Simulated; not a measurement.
# CaSr, r2SCAN: a self-consistent calculation at fixed positions

Program: an electronic-structure code (development build), plane waves with its own PAW datasets. The cell is a known structure type with other elements put in, then strained and with its atoms displaced. It was generated, and needn't be a real material.

## Input

Lengths are in Å, energies in eV and positions fractional. Keys for the starting density, mixing and convergence are left out.

```yaml
crystal:
  lattice:
    - [0.004898, 3.27093, 3.276191]
    - [3.273683, 0.002029, 3.27906]
    - [3.273136, 3.273252, 0.002576]
  atoms:
    - { symbol: Ca, position: [0.995708, 0.018472, 0.006949] }
    - { symbol: Sr, position: [0.499343, 0.460844, 0.517358] }
kpoints:
  mp_grid: { grid: [5, 5, 5], shift: [0.0, 0.0, 0.0] }
magnetization:
  spin_polarized: false
scf:
  occupations: { method: fermi_dirac }
  lower_state_search: "off"
hamiltonian:
  pseudopotentials: { kind: paw }
  xc: r2scan
basis:
  ecutwfc: 500
```

## Result

- Free energy: -5375.5302 eV per cell, -2687.7651 eV per atom (its zero depends on the PAW datasets)
- Energy extrapolated to zero smearing: -5375.5135 eV per cell
- Valence electrons: 20
- k-points at the start of the run: 63
- Spin: not polarised

Electrons near each atom are the smooth valence density's integral over a sphere (radii in Å: Ca 1.40, Sr 1.40). The spheres may overlap, only waves up to 11 Å⁻¹ are summed, and the values aren't ionic charges.

| Atom | Electrons |
|---|---|
| Ca 1 | 8.48 |
| Sr 2 | 8.10 |

Long-wave Fourier components of the smooth valence density, as its integral over the cell times exp(-iG·r), in electrons:

| h k l | d, Å | Re | Im |
|---|---|---|---|
| 1 1 1 | 3.783 | 0.77 | -1.66 |
| 0 1 0 | 3.780 | 0.90 | -2.14 |
| 0 0 1 | 3.779 | 0.80 | 0.34 |
| 1 0 0 | 3.775 | 0.77 | 0.15 |
| 1 1 0 | 3.276 | 10.6 | 0.70 |
| 1 0 1 | 3.271 | 10.7 | -0.61 |
| 0 1 1 | 3.271 | 10.6 | -0.26 |
| 1 2 1 | 2.317 | 7.28 | 0.14 |
| 0 1 -1 | 2.315 | 7.44 | 0.81 |
| 2 1 1 | 2.315 | 7.59 | 0.01 |
| 1 1 2 | 2.314 | 7.58 | -0.67 |
| 1 0 -1 | 2.313 | 7.60 | 0.68 |
| 1 -1 0 | 2.311 | 7.50 | -0.15 |
| 2 2 1 | 1.976 | 1.36 | -1.66 |

This state isn't known to be the ground state.
